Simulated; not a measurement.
# Ba2Rh4O8, a composed functional: a self-consistent calculation at fixed positions

Program: an electronic-structure code (development build), plane waves with its own PAW datasets. The cell is a known structure type with other elements put in, at an estimated volume. It was generated, and needn't be a real material.

## Input

Lengths are in Å, energies in eV and positions fractional. Keys for the starting density, mixing and convergence are left out.

```yaml
crystal:
  lattice:
    - [0.0, 6.15968802, 0.0]
    - [6.15968802, 0.0, 0.0]
    - [3.07984401, 3.07984401, -4.91025692]
  atoms:
    - { symbol: Ba, position: [0.375, 0.125, 0.75] }
    - { symbol: Ba, position: [0.625, 0.875, 0.25] }
    - { symbol: Rh, position: [0.5, 0.5, 0.0] }
    - { symbol: Rh, position: [0.0, 0.5, 0.5] }
    - { symbol: Rh, position: [0.0, 0.5, 0.0] }
    - { symbol: Rh, position: [0.0, 0.0, 0.5] }
    - { symbol: O, position: [0.3447, 0.4758, 0.3436] }
    - { symbol: O, position: [0.9758, 0.3117, 0.8436] }
    - { symbol: O, position: [0.8117, 0.1806, 0.3436] }
    - { symbol: O, position: [0.6806, 0.8447, 0.8436] }
    - { symbol: O, position: [0.6553, 0.5242, 0.6564] }
    - { symbol: O, position: [0.0242, 0.6883, 0.1564] }
    - { symbol: O, position: [0.1883, 0.8194, 0.6564] }
    - { symbol: O, position: [0.3194, 0.1553, 0.1564] }
kpoints:
  mp_grid: { grid: [4, 4, 4], shift: [0.0, 0.0, 0.0] }
magnetization:
  spin_polarized: false
scf:
  occupations: { method: fermi_dirac, width: 0.0994 }
  lower_state_search: "off"
hamiltonian:
  pseudopotentials: { kind: paw }
  xc:
    exchange: { pbe: { weight: 1.0, kappa: 1.072, mu: 0.1775 } }
    correlation: lda
basis:
  ecutwfc: 420
```

## Result

- Free energy: -42226.4229 eV per cell, -3016.1731 eV per atom (its zero depends on the PAW datasets)
- Energy extrapolated to zero smearing: -42226.2456 eV per cell
- Valence electrons: 136
- k-points at the start of the run: 14
- Spin: not polarised

Electrons near each atom are the smooth valence density's integral over a sphere (radii in Å: Ba 1.40, Rh 1.40, O 0.95). The spheres may overlap, only waves up to 11 Å⁻¹ are summed, and the values aren't ionic charges.

| Atom | Electrons |
|---|---|
| Ba 1 | 7.50 |
| Ba 2 | 7.50 |
| Rh 3 | 16.89 |
| Rh 4 | 16.89 |
| Rh 5 | 16.89 |
| Rh 6 | 16.89 |
| O 7 | 5.76 |
| O 8 | 5.76 |
| O 9 | 5.76 |
| O 10 | 5.76 |
| O 11 | 5.76 |
| O 12 | 5.76 |
| O 13 | 5.76 |
| O 14 | 5.76 |

Long-wave Fourier components of the smooth valence density, as its integral over the cell times exp(-iG·r), in electrons:

| h k l | d, Å | Re | Im |
|---|---|---|---|
| 0 1 0 | 5.218 | -23.2 | 0.00 |
| 0 1 1 | 5.218 | -23.2 | 0.00 |
| 1 0 0 | 5.218 | 23.2 | 0.00 |
| 1 0 1 | 5.218 | -23.2 | 0.00 |
| 1 1 0 | 3.258 | -6.08 | 0.00 |
| 1 1 2 | 3.258 | 6.08 | 0.00 |
| 1 -1 1 | 3.258 | 6.08 | 0.00 |
| 1 -1 -1 | 3.258 | -6.08 | 0.00 |
| 0 2 1 | 3.080 | -15.4 | 0.00 |
| 2 0 1 | 3.080 | 15.4 | 0.00 |
| 0 1 2 | 2.891 | -14.6 | 0.00 |
| 0 1 -1 | 2.891 | -14.6 | 0.00 |
| 1 0 2 | 2.891 | 14.6 | 0.00 |
| 1 0 -1 | 2.891 | -14.6 | 0.00 |

This state isn't known to be the ground state.
